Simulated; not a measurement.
# P5S2Au, a composed functional: a self-consistent calculation at fixed positions

Program: an electronic-structure code (development build), plane waves with its own PAW datasets. The cell is a crystal's, with a point defect. It was generated, and needn't be a real material.

## Input

Lengths are in Å, energies in eV and positions fractional. Keys for the starting density, mixing and convergence are left out.

```yaml
crystal:
  lattice:
    - [4.072857, -0.01234, 0.009872]
    - [-0.522366, 6.377108, -0.032123]
    - [-1.057618, -2.000966, 7.437828]
  atoms:
    - { symbol: P, position: [0.221595, 0.228637, 0.437106] }
    - { symbol: P, position: [0.735684, 0.779679, 0.549197] }
    - { symbol: S, position: [0.345995, 0.243651, 0.212444] }
    - { symbol: S, position: [0.663619, 0.768142, 0.787605] }
    - { symbol: P, position: [0.255255, 0.107396, 0.809889] }
    - { symbol: P, position: [0.700456, 0.864726, 0.15099] }
    - { symbol: Au, position: [0.981208, 0.021382, 0.033075] }
    - { symbol: P, position: [0.127907, 0.489305, 0.209216] }
kpoints:
  mp_grid: { grid: [3, 2, 2], shift: [0, 0, 0] }
magnetization:
  spin_polarized: false
scf:
  occupations: { method: gaussian, width: 0.013 }
hamiltonian:
  pseudopotentials: { kind: paw }
  xc: { exchange: pbesol, correlation: pbesol, exx: { coeff: 0.379 } }
basis:
  ecutwfc: 420
```

## Result

The hybrid ran on the mesh above. Its free energy and density were then corrected to a 5×3×3 mesh, by adding the change that a PBEsol run showed between the two meshes.

- Free energy: -18578.1644 eV per cell, -2322.2706 eV per atom (its zero depends on the PAW datasets)
- Valence electrons: 56
- k-points at the start of the run: 8
- Spin: not polarised

Electrons near each atom are the smooth valence density's integral over a sphere (radii in Å: P 1.39, S 1.32, Au 1.40). The spheres may overlap, only waves up to 11 Å⁻¹ are summed, and the values aren't ionic charges.

| Atom | Electrons |
|---|---|
| P 1 | 4.56 |
| P 2 | 4.41 |
| S 3 | 6.50 |
| S 4 | 5.61 |
| P 5 | 4.14 |
| P 6 | 5.21 |
| Au 7 | 18.93 |
| P 8 | 4.68 |

Long-wave Fourier components of the smooth valence density, as its integral over the cell times exp(-iG·r), in electrons:

| h k l | d, Å | Re | Im |
|---|---|---|---|
| 0 0 1 | 7.431 | 16.6 | -7.46 |
| 0 1 0 | 6.148 | 20.2 | -2.09 |
| 0 1 -1 | 5.507 | 24.0 | -2.73 |
| 0 1 1 | 4.220 | 8.06 | -0.80 |
| 1 0 0 | 4.006 | 11.3 | -0.25 |
| 1 0 -1 | 3.788 | 16.8 | 5.68 |
| 0 0 2 | 3.715 | 5.24 | -7.11 |
| 0 1 -2 | 3.634 | 10.6 | 3.58 |
| 1 -1 0 | 3.563 | 23.5 | 5.95 |
| 1 0 1 | 3.312 | 7.35 | -2.14 |
| 1 1 -1 | 3.252 | 7.20 | 1.37 |
| 1 -1 1 | 3.227 | 11.4 | 1.98 |
| 1 -1 -1 | 3.198 | 8.26 | 4.28 |
| 1 1 0 | 3.182 | -0.41 | 0.38 |

This state isn't known to be the ground state.
